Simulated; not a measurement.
# Nb5Sr2O9, PBE: a self-consistent calculation at fixed positions

Program: an electronic-structure code (development build), plane waves with its own PAW datasets. The cell is strained, with displaced atoms. It was generated, and needn't be a real material.

## Input

Lengths are in Å, energies in eV and positions fractional. Keys for the starting density, mixing and convergence are left out.

```yaml
crystal:
  lattice:
    - [4.122472, -0.001841, -0.012221]
    - [-0.001841, 4.128857, -0.000841]
    - [-0.035545, -0.002445, 12.015953]
  atoms:
    - { symbol: Nb, position: [0.968384, 0.481092, 0.507663] }
    - { symbol: Nb, position: [0.502755, 0.968007, 0.492847] }
    - { symbol: Nb, position: [0.48487, 0.517328, 0.336564] }
    - { symbol: Nb, position: [0.544581, 0.491761, 0.671346] }
    - { symbol: Nb, position: [0.501885, 0.520706, 0.993736] }
    - { symbol: Sr, position: [0.973034, 0.964977, 0.166425] }
    - { symbol: Sr, position: [0.013217, 0.993713, 0.841399] }
    - { symbol: O, position: [0.971551, 0.963061, 0.50064] }
    - { symbol: O, position: [0.002024, 0.545299, 0.324173] }
    - { symbol: O, position: [0.448062, 0.980227, 0.327397] }
    - { symbol: O, position: [0.004781, 0.548862, 0.682786] }
    - { symbol: O, position: [0.465897, 0.011887, 0.67155] }
    - { symbol: O, position: [0.484751, 0.541946, 0.156309] }
    - { symbol: O, position: [0.497004, 0.552239, 0.845472] }
    - { symbol: O, position: [0.015861, 0.514212, 0.993279] }
    - { symbol: O, position: [0.488882, 0.997499, 0.006573] }
kpoints:
  mp_grid: { grid: [5, 4, 2], shift: [0.0, 0.0, 0.0] }
magnetization:
  spin_polarized: false
scf:
  occupations: { method: fermi_dirac }
  lower_state_search: "off"
hamiltonian:
  pseudopotentials: { kind: paw }
  xc: pbe
basis:
  ecutwfc: 420
```

## Result

- Free energy: -34972.7950 eV per cell, -2185.7997 eV per atom (its zero depends on the PAW datasets)
- Energy extrapolated to zero smearing: -34972.7440 eV per cell
- Valence electrons: 139
- k-points at the start of the run: 22
- Spin: not polarised

Electrons near each atom are the smooth valence density's integral over a sphere (radii in Å: Nb 1.40, Sr 1.40, O 0.95). The spheres may overlap, only waves up to 11 Å⁻¹ are summed, and the values aren't ionic charges.

| Atom | Electrons |
|---|---|
| Nb 1 | 11.88 |
| Nb 2 | 12.05 |
| Nb 3 | 11.94 |
| Nb 4 | 11.92 |
| Nb 5 | 12.36 |
| Sr 6 | 8.01 |
| Sr 7 | 8.02 |
| O 8 | 5.88 |
| O 9 | 5.76 |
| O 10 | 5.83 |
| O 11 | 5.79 |
| O 12 | 5.75 |
| O 13 | 5.74 |
| O 14 | 5.86 |
| O 15 | 5.74 |
| O 16 | 5.73 |

Long-wave Fourier components of the smooth valence density, as its integral over the cell times exp(-iG·r), in electrons:

| h k l | d, Å | Re | Im |
|---|---|---|---|
| 0 0 1 | 12.016 | -13.0 | 0.64 |
| 0 0 2 | 6.008 | 13.7 | 1.89 |
| 0 1 0 | 4.129 | -19.1 | 12.2 |
| 1 0 0 | 4.122 | -19.3 | 0.66 |
| 0 0 3 | 4.005 | 11.3 | 0.39 |
| 1 0 -1 | 3.906 | -1.57 | -3.90 |
| 0 1 -1 | 3.905 | -6.94 | 2.33 |
| 0 1 1 | 3.904 | -1.50 | -1.12 |
| 1 0 1 | 3.892 | -6.18 | -2.14 |
| 1 0 -2 | 3.409 | -1.69 | 3.70 |
| 0 1 -2 | 3.403 | 5.30 | -0.32 |
| 0 1 2 | 3.402 | 1.96 | -0.94 |
| 1 0 2 | 3.390 | 5.92 | 1.39 |
| 0 0 4 | 3.004 | 9.96 | 2.45 |

This state isn't known to be the ground state.
